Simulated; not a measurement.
# Cd7Cl16, a composed functional: a self-consistent calculation at fixed positions

Program: an electronic-structure code (development build), plane waves with its own PAW datasets. The cell is a crystal's, with a point defect. It was generated, and needn't be a real material.

## Input

Lengths are in Å, energies in eV and positions fractional. Keys for the starting density, mixing and convergence are left out.

```yaml
crystal:
  lattice:
    - [-2.592834, -6.864194, -6.512724]
    - [0.026407, 3.978031, -6.492785]
    - [7.367598, -3.624993, -0.046854]
  atoms:
    - { symbol: Cd, position: [0.000823, 0.516884, 0.005126] }
    - { symbol: Cd, position: [0.227433, 0.746257, 0.248927] }
    - { symbol: Cd, position: [0.228511, 0.22486, 0.260211] }
    - { symbol: Cd, position: [0.480197, 0.510665, 0.480145] }
    - { symbol: Cd, position: [0.510414, 0.00308, 0.502989] }
    - { symbol: Cd, position: [0.767902, 0.210094, 0.702314] }
    - { symbol: Cd, position: [0.748557, 0.756489, 0.722214] }
    - { symbol: Cl, position: [0.203453, 0.177345, 0.947733] }
    - { symbol: Cl, position: [0.180947, 0.70057, 0.928792] }
    - { symbol: Cl, position: [0.460958, 0.925493, 0.178543] }
    - { symbol: Cl, position: [0.44549, 0.404661, 0.156062] }
    - { symbol: Cl, position: [0.709097, 0.67295, 0.428359] }
    - { symbol: Cl, position: [0.693184, 0.198688, 0.432717] }
    - { symbol: Cl, position: [0.943527, 0.421363, 0.667335] }
    - { symbol: Cl, position: [0.942206, 0.932831, 0.665564] }
    - { symbol: Cl, position: [0.057442, 0.068522, 0.317794] }
    - { symbol: Cl, position: [0.068218, 0.54973, 0.29989] }
    - { symbol: Cl, position: [0.305803, 0.788733, 0.562118] }
    - { symbol: Cl, position: [0.310413, 0.296377, 0.571423] }
    - { symbol: Cl, position: [0.58782, 0.574486, 0.81834] }
    - { symbol: Cl, position: [0.554509, 0.085911, 0.81891] }
    - { symbol: Cl, position: [0.792353, 0.311081, 0.069472] }
    - { symbol: Cl, position: [0.816184, 0.827015, 0.092123] }
kpoints:
  mp_grid: { grid: [2, 3, 3], shift: [0.0, 0.5, 0.0] }
magnetization:
  spin_polarized: false
scf:
  occupations: { method: fermi_dirac }
  lower_state_search: "off"
hamiltonian:
  pseudopotentials: { kind: paw }
  xc: { exchange: { rpbe: 0.19, slater: 0.81 }, correlation: vwn5 }
basis:
  ecutwfc: 420
```

## Result

- Free energy: -73993.9823 eV per cell, -3217.1297 eV per atom (its zero depends on the PAW datasets)
- Energy extrapolated to zero smearing: -73993.7184 eV per cell
- Valence electrons: 252
- k-points at the start of the run: 10
- Spin: not polarised

Electrons near each atom are the smooth valence density's integral over a sphere (radii in Å: Cd 1.40, Cl 1.28). The spheres may overlap, only waves up to 11 Å⁻¹ are summed, and the values aren't ionic charges.

| Atom | Electrons |
|---|---|
| Cd 1 | 18.56 |
| Cd 2 | 18.59 |
| Cd 3 | 18.72 |
| Cd 4 | 18.61 |
| Cd 5 | 18.57 |
| Cd 6 | 18.75 |
| Cd 7 | 18.65 |
| Cl 8 | 6.08 |
| Cl 9 | 6.10 |
| Cl 10 | 6.10 |
| Cl 11 | 6.09 |
| Cl 12 | 6.17 |
| Cl 13 | 6.21 |
| Cl 14 | 6.14 |
| Cl 15 | 6.18 |
| Cl 16 | 6.21 |
| Cl 17 | 6.24 |
| Cl 18 | 6.19 |
| Cl 19 | 6.15 |
| Cl 20 | 6.13 |
| Cl 21 | 6.14 |
| Cl 22 | 5.99 |
| Cl 23 | 6.04 |

Long-wave Fourier components of the smooth valence density, as its integral over the cell times exp(-iG·r), in electrons:

| h k l | d, Å | Re | Im |
|---|---|---|---|
| 1 0 0 | 9.537 | -11.1 | 0.79 |
| 0 0 1 | 7.942 | -27.7 | -5.44 |
| 0 1 0 | 7.237 | -10.1 | 1.16 |
| 1 0 1 | 6.519 | -19.6 | -10.0 |
| 1 1 0 | 6.505 | -17.5 | 6.44 |
| 0 1 -1 | 6.145 | -17.7 | -1.29 |
| 1 0 -1 | 5.758 | 112 | -4.25 |
| 1 1 -1 | 5.396 | -14.6 | 2.36 |
| 1 -1 0 | 5.232 | -15.9 | 3.38 |
| 1 -1 1 | 4.962 | -22.4 | -10.3 |
| 0 1 1 | 4.799 | -18.0 | 8.28 |
| 2 0 0 | 4.769 | -17.4 | -6.06 |
| 1 1 1 | 4.733 | -21.1 | -0.98 |
| 2 1 0 | 4.465 | -15.4 | -2.82 |

This state isn't known to be the ground state.
